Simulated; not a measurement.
# CdPd, PBE: a self-consistent calculation at fixed positions

Program: an electronic-structure code (development build), plane waves with its own PAW datasets. The cell matches entry 1524979 of the Crystallography Open Database, at 1.046 times its volume per atom.

## Input

Lengths are in Å, energies in eV and positions fractional. Keys for the starting density, mixing and convergence are left out.

```yaml
crystal:
  lattice:
    - [3.073346, 0.0, 0.0]
    - [0.0, 3.073346, 0.0]
    - [0.0, 0.0, 3.685863]
  atoms:
    - { symbol: Cd, position: [0.0, 0.0, 0.0] }
    - { symbol: Pd, position: [0.5, 0.5, 0.5] }
kpoints:
  mp_grid: { grid: [6, 6, 5], shift: [0.5, 0.5, 0.5] }
magnetization:
  spin_polarized: false
scf:
  occupations: { method: fermi_dirac, width: 0.0194 }
  lower_state_search: "off"
hamiltonian:
  pseudopotentials: { kind: paw }
  xc: pbe
basis:
  ecutwfc: 420
```

## Result

- Free energy: -15228.1445 eV per cell, -7614.0723 eV per atom (its zero depends on the PAW datasets)
- Energy extrapolated to zero smearing: -15228.1439 eV per cell
- Valence electrons: 38
- k-points at the start of the run: 18
- Spin: not polarised

Electrons near each atom are the smooth valence density's integral over a sphere (radii in Å: Cd 1.40, Pd 1.40). The spheres may overlap, only waves up to 11 Å⁻¹ are summed, and the values aren't ionic charges.

| Atom | Electrons |
|---|---|
| Cd 1 | 18.84 |
| Pd 2 | 17.23 |

Long-wave Fourier components of the smooth valence density, as its integral over the cell times exp(-iG·r), in electrons:

| h k l | d, Å | Re | Im |
|---|---|---|---|
| 0 0 1 | 3.686 | 1.73 | 0.00 |
| 0 1 0 | 3.073 | 1.79 | 0.00 |
| 1 0 0 | 3.073 | 1.79 | 0.00 |
| 0 1 1 | 2.360 | 20.3 | 0.00 |
| 0 1 -1 | 2.360 | 20.3 | 0.00 |
| 1 0 1 | 2.360 | 20.3 | 0.00 |
| 1 0 -1 | 2.360 | 20.3 | 0.00 |
| 1 1 0 | 2.173 | 18.5 | 0.00 |
| 1 -1 0 | 2.173 | 18.5 | 0.00 |
| 1 1 1 | 1.872 | 1.81 | 0.00 |
| 1 1 -1 | 1.872 | 1.81 | 0.00 |
| 1 -1 1 | 1.872 | 1.81 | 0.00 |
| 1 -1 -1 | 1.872 | 1.81 | 0.00 |
| 0 0 2 | 1.843 | 14.8 | 0.00 |

This state isn't known to be the ground state.
